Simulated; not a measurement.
# Cu4Zn2Sn2S8, revPBE: a self-consistent calculation at fixed positions

Program: an electronic-structure code (development build), plane waves with its own PAW datasets. The cell is a slab in vacuum. It was generated, and needn't be a real material.

## Input

Lengths are in Å, energies in eV and positions fractional. Keys for the starting density, mixing and convergence are left out.

```yaml
crystal:
  lattice:
    - [5.446178, 0.0, 0.0]
    - [2.638462, -6.122015, 0.0]
    - [0.0, 0.0, 26.31820113]
  atoms:
    - { symbol: Cu, position: [0.173275, 0.675973, 0.46567076] }
    - { symbol: Cu, position: [0.39653, 0.258969, 0.65651859] }
    - { symbol: Cu, position: [0.874065, 0.27341, 0.4193001] }
    - { symbol: Cu, position: [0.080879, 0.863113, 0.60832768] }
    - { symbol: Zn, position: [0.258057, 0.473256, 0.3229704] }
    - { symbol: Zn, position: [0.487642, 0.064264, 0.5130102] }
    - { symbol: Sn, position: [0.57622, 0.868295, 0.36859907] }
    - { symbol: Sn, position: [0.782724, 0.464682, 0.56055469] }
    - { symbol: S, position: [0.47184, 0.562088, 0.39549788] }
    - { symbol: S, position: [0.682609, 0.164489, 0.58332905] }
    - { symbol: S, position: [0.15729, 0.17754, 0.34675264] }
    - { symbol: S, position: [0.378746, 0.770867, 0.5361043] }
    - { symbol: S, position: [0.08235, 0.359404, 0.48916975] }
    - { symbol: S, position: [0.305234, 0.961625, 0.6770296] }
    - { symbol: S, position: [0.780886, 0.969271, 0.44468971] }
    - { symbol: S, position: [0.987405, 0.566359, 0.63323247] }
kpoints:
  mp_grid: { grid: [4, 3, 1], shift: [0.0, 0.0, 0.0] }
magnetization:
  spin_polarized: false
scf:
  occupations: { method: fermi_dirac }
  lower_state_search: "off"
hamiltonian:
  pseudopotentials: { kind: paw }
  xc: revpbe
efield:
  axis: 3
  dipole_correction: true
  amplitude: -0.226
basis:
  ecutwfc: 420
```

## Result

- Free energy: -52461.2959 eV per cell, -3278.8310 eV per atom (its zero depends on the PAW datasets)
- Energy extrapolated to zero smearing: -52461.1294 eV per cell
- Valence electrons: 176
- k-points at the start of the run: 7
- Spin: not polarised

Electrons near each atom are the smooth valence density's integral over a sphere (radii in Å: Cu 1.40, Zn 1.40, Sn 1.40, S 1.32). The spheres may overlap, only waves up to 11 Å⁻¹ are summed, and the values aren't ionic charges.

| Atom | Electrons |
|---|---|
| Cu 1 | 18.52 |
| Cu 2 | 18.29 |
| Cu 3 | 18.55 |
| Cu 4 | 18.46 |
| Zn 5 | 10.97 |
| Zn 6 | 11.41 |
| Sn 7 | 12.24 |
| Sn 8 | 12.40 |
| S 9 | 5.40 |
| S 10 | 5.45 |
| S 11 | 5.33 |
| S 12 | 5.42 |
| S 13 | 5.44 |
| S 14 | 5.10 |
| S 15 | 5.43 |
| S 16 | 5.28 |

Long-wave Fourier components of the smooth valence density, as its integral over the cell times exp(-iG·r), in electrons:

| h k l | d, Å | Re | Im |
|---|---|---|---|
| 0 0 1 | 26.318 | -137 | 2.89 |
| 0 0 2 | 13.159 | 50.1 | -2.63 |
| 0 0 3 | 8.773 | 20.5 | -2.20 |
| 0 0 4 | 6.580 | -37.1 | 10.0 |
| 0 1 0 | 6.122 | -1.18 | -7.28 |
| 0 1 1 | 5.963 | 3.85 | 13.0 |
| 0 1 -1 | 5.963 | -2.50 | -9.63 |
| 0 1 2 | 5.551 | -1.51 | -2.20 |
| 0 1 -2 | 5.551 | 0.29 | 20.5 |
| 0 0 5 | 5.264 | 13.1 | -16.5 |
| 0 1 3 | 5.020 | -3.40 | -11.3 |
| 0 1 -3 | 5.020 | 9.69 | -16.0 |
| 1 0 0 | 5.002 | 3.80 | -21.9 |
| 1 1 0 | 4.950 | 3.76 | 13.8 |

This state isn't known to be the ground state.
